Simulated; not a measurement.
# Rb2F6V, BLYP: a self-consistent calculation at fixed positions

Program: an electronic-structure code (development build), plane waves with its own PAW datasets. The cell is a crystal's, with a point defect. It was generated, and needn't be a real material.

## Input

Lengths are in Å, energies in eV and positions fractional. Keys for the starting density, mixing and convergence are left out.

```yaml
crystal:
  lattice:
    - [8.318198, 0.008193, -0.092688]
    - [0.004096, 4.325542, -0.077229]
    - [-0.046344, -0.077229, 4.343661]
  atoms:
    - { symbol: Rb, position: [0.017853, 0.014492, 0.972973] }
    - { symbol: Rb, position: [0.511005, 0.935888, 0.958073] }
    - { symbol: F, position: [0.266306, 0.514924, 0.021792] }
    - { symbol: F, position: [0.731981, 0.513513, 0.022077] }
    - { symbol: F, position: [0.994826, 0.52254, 0.507879] }
    - { symbol: F, position: [0.480786, 0.494861, 0.530287] }
    - { symbol: F, position: [0.250844, 0.955559, 0.519618] }
    - { symbol: F, position: [0.749122, 0.016988, 0.493687] }
    - { symbol: V, position: [0.222552, 0.480837, 0.48199] }
kpoints:
  mp_grid: { grid: [2, 4, 4], shift: [0.0, 0.0, 0.0] }
magnetization:
  spin_polarized: false
scf:
  occupations: { method: fermi_dirac, width: 0.0163 }
  lower_state_search: "off"
hamiltonian:
  pseudopotentials: { kind: paw }
  xc: blyp
total_charge: -2
basis:
  ecutwfc: 420
```

## Result

- Free energy: -14337.5346 eV per cell, -1593.0594 eV per atom (its zero depends on the PAW datasets)
- Energy extrapolated to zero smearing: -14337.5206 eV per cell
- Valence electrons: 75
- k-points at the start of the run: 20
- Spin: not polarised

Electrons near each atom are the smooth valence density's integral over a sphere (radii in Å: Rb 1.40, F 0.96, V 1.40). The spheres may overlap, only waves up to 11 Å⁻¹ are summed, and the values aren't ionic charges.

| Atom | Electrons |
|---|---|
| Rb 1 | 7.51 |
| Rb 2 | 7.54 |
| F 3 | 6.74 |
| F 4 | 6.68 |
| F 5 | 6.72 |
| F 6 | 6.69 |
| F 7 | 6.74 |
| F 8 | 6.67 |
| V 9 | 12.42 |

Long-wave Fourier components of the smooth valence density, as its integral over the cell times exp(-iG·r), in electrons:

| h k l | d, Å | Re | Im |
|---|---|---|---|
| 1 0 0 | 8.317 | 0.39 | -12.3 |
| 0 0 1 | 4.341 | -11.2 | 1.68 |
| 0 1 0 | 4.324 | -11.6 | 3.43 |
| 2 0 0 | 4.158 | -10.9 | -3.73 |
| 1 0 -1 | 3.883 | -3.08 | 11.0 |
| 1 1 0 | 3.838 | 1.06 | 7.95 |
| 1 -1 0 | 3.834 | -0.96 | 11.7 |
| 1 0 1 | 3.814 | -2.86 | 8.18 |
| 0 1 -1 | 3.119 | 6.17 | -1.67 |
| 2 0 -1 | 3.036 | 5.92 | -5.47 |
| 0 1 1 | 3.010 | 4.67 | 4.98 |
| 2 1 0 | 2.999 | 4.58 | 0.73 |
| 2 -1 0 | 2.995 | 5.17 | -1.06 |
| 2 0 1 | 2.971 | 4.97 | 4.55 |

This state isn't known to be the ground state.
